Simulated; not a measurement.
# Sb2Zr10B4, r2SCAN: a self-consistent calculation at fixed positions

Program: an electronic-structure code (development build), plane waves with its own PAW datasets. The cell is a known structure type with other elements put in, at an estimated volume. It was generated, and needn't be a real material.

## Input

Lengths are in Å, energies in eV and positions fractional. Keys for the starting density, mixing and convergence are left out.

```yaml
crystal:
  lattice:
    - [0.0, 6.429172, 0.0]
    - [6.429172, 0.0, 0.0]
    - [3.214586, 3.214586, -5.897774]
  atoms:
    - { symbol: Sb, position: [0.25, 0.25, 0.5] }
    - { symbol: Sb, position: [0.75, 0.75, 0.5] }
    - { symbol: Zr, position: [0.803, 0.303, 0.714] }
    - { symbol: Zr, position: [0.303, 0.483, 0.714] }
    - { symbol: Zr, position: [0.483, 0.983, 0.714] }
    - { symbol: Zr, position: [0.983, 0.803, 0.714] }
    - { symbol: Zr, position: [0.697, 0.517, 0.286] }
    - { symbol: Zr, position: [0.197, 0.697, 0.286] }
    - { symbol: Zr, position: [0.017, 0.197, 0.286] }
    - { symbol: Zr, position: [0.517, 0.017, 0.286] }
    - { symbol: Zr, position: [0.0, 0.0, 0.0] }
    - { symbol: Zr, position: [0.5, 0.5, 0.0] }
    - { symbol: B, position: [0.875, 0.375, 0.0] }
    - { symbol: B, position: [0.375, 0.125, 0.0] }
    - { symbol: B, position: [0.125, 0.625, 0.0] }
    - { symbol: B, position: [0.625, 0.875, 0.0] }
kpoints:
  mp_grid: { grid: [3, 3, 3], shift: [0.0, 0.0, 0.5] }
magnetization:
  spin_polarized: false
scf:
  occupations: { method: gaussian, width: 0.086 }
  lower_state_search: "off"
hamiltonian:
  pseudopotentials: { kind: paw }
  xc: r2scan
basis:
  ecutwfc: 500
```

## Result

- Free energy: -55578.8157 eV per cell, -3473.6760 eV per atom (its zero depends on the PAW datasets)
- Energy extrapolated to zero smearing: -55578.7921 eV per cell
- Valence electrons: 162
- k-points at the start of the run: 6
- Spin: not polarised

Electrons near each atom are the smooth valence density's integral over a sphere (radii in Å: Sb 1.40, Zr 1.40, B 1.15). The spheres may overlap, only waves up to 11 Å⁻¹ are summed, and the values aren't ionic charges.

| Atom | Electrons |
|---|---|
| Sb 1 | 13.93 |
| Sb 2 | 13.93 |
| Zr 3 | 10.41 |
| Zr 4 | 10.41 |
| Zr 5 | 10.41 |
| Zr 6 | 10.41 |
| Zr 7 | 10.41 |
| Zr 8 | 10.41 |
| Zr 9 | 10.41 |
| Zr 10 | 10.41 |
| Zr 11 | 10.51 |
| Zr 12 | 10.51 |
| B 13 | 2.87 |
| B 14 | 2.87 |
| B 15 | 2.87 |
| B 16 | 2.87 |

Long-wave Fourier components of the smooth valence density, as its integral over the cell times exp(-iG·r), in electrons:

| h k l | d, Å | Re | Im |
|---|---|---|---|
| 0 0 1 | 5.898 | -13.5 | 0.00 |
| 1 1 1 | 4.546 | 16.3 | 0.00 |
| 1 -1 0 | 4.546 | 16.3 | 0.00 |
| 1 1 0 | 3.601 | -5.84 | 0.00 |
| 1 1 2 | 3.601 | -5.84 | 0.00 |
| 1 -1 1 | 3.601 | -5.84 | 0.00 |
| 1 -1 -1 | 3.601 | -5.84 | 0.00 |
| 0 2 1 | 3.215 | 9.58 | 0.00 |
| 2 0 1 | 3.215 | 9.58 | 0.00 |
| 0 0 2 | 2.949 | -7.06 | 0.00 |
| 0 2 0 | 2.822 | -1.68 | 0.00 |
| 0 2 2 | 2.822 | -1.68 | 0.00 |
| 2 0 0 | 2.822 | -1.68 | 0.00 |
| 2 0 2 | 2.822 | -1.68 | 0.00 |

This state isn't known to be the ground state.
